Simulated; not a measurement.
# CuB6TeK2, r2SCAN: a self-consistent calculation at fixed positions

Program: an electronic-structure code (development build), plane waves with its own PAW datasets. The cell is a known structure type with other elements put in, at an estimated volume. It was generated, and needn't be a real material.

## Input

Lengths are in Å, energies in eV and positions fractional. Keys for the starting density, mixing and convergence are left out.

```yaml
crystal:
  lattice:
    - [0.0, 5.453336, 0.0]
    - [5.453336, 0.0, 0.0]
    - [2.726668, 2.726668, -4.215427]
  atoms:
    - { symbol: Cu, position: [0.0, 0.0, 0.0] }
    - { symbol: B, position: [0.244, 0.263, 0.0] }
    - { symbol: B, position: [0.263, 0.756, 0.0] }
    - { symbol: B, position: [0.756, 0.737, 0.0] }
    - { symbol: B, position: [0.737, 0.244, 0.0] }
    - { symbol: Te, position: [0.5, 0.5, 0.0] }
    - { symbol: B, position: [0.281, 0.281, 0.438] }
    - { symbol: B, position: [0.719, 0.719, 0.562] }
    - { symbol: K, position: [0.75, 0.25, 0.5] }
    - { symbol: K, position: [0.25, 0.75, 0.5] }
kpoints:
  mp_grid: { grid: [4, 4, 4], shift: [0.0, 0.0, 0.0] }
magnetization:
  spin_polarized: false
scf:
  occupations: { method: fermi_dirac, width: 0.0117 }
  lower_state_search: "off"
hamiltonian:
  pseudopotentials: { kind: paw }
  xc: r2scan
basis:
  ecutwfc: 500
```

## Result

- Free energy: -17623.0388 eV per cell, -1762.3039 eV per atom (its zero depends on the PAW datasets)
- Energy extrapolated to zero smearing: -17623.0372 eV per cell
- Valence electrons: 71
- k-points at the start of the run: 14
- Spin: not polarised

Electrons near each atom are the smooth valence density's integral over a sphere (radii in Å: Cu 1.40, B 1.15, Te 1.40, K 1.40). The spheres may overlap, only waves up to 11 Å⁻¹ are summed, and the values aren't ionic charges.

| Atom | Electrons |
|---|---|
| Cu 1 | 19.47 |
| B 2 | 2.91 |
| B 3 | 2.91 |
| B 4 | 2.91 |
| B 5 | 2.91 |
| Te 6 | 16.16 |
| B 7 | 2.87 |
| B 8 | 2.87 |
| K 9 | 8.09 |
| K 10 | 8.09 |

Long-wave Fourier components of the smooth valence density, as its integral over the cell times exp(-iG·r), in electrons:

| h k l | d, Å | Re | Im |
|---|---|---|---|
| 0 1 0 | 4.579 | 3.43 | 0.00 |
| 0 1 1 | 4.579 | 3.43 | 0.00 |
| 1 0 0 | 4.579 | 3.43 | 0.00 |
| 1 0 1 | 4.579 | 3.43 | 0.00 |
| 0 0 1 | 4.215 | 19.5 | 0.00 |
| 1 1 1 | 3.856 | 18.6 | 0.00 |
| 1 -1 0 | 3.856 | 18.6 | 0.00 |
| 1 1 0 | 2.845 | 30.4 | 0.00 |
| 1 1 2 | 2.845 | 30.4 | 0.00 |
| 1 -1 1 | 2.845 | 30.4 | 0.00 |
| 1 -1 -1 | 2.845 | 30.4 | 0.00 |
| 0 2 1 | 2.727 | 29.4 | 0.00 |
| 2 0 1 | 2.727 | 29.4 | 0.00 |
| 0 1 2 | 2.498 | 6.31 | 0.00 |

This state isn't known to be the ground state.
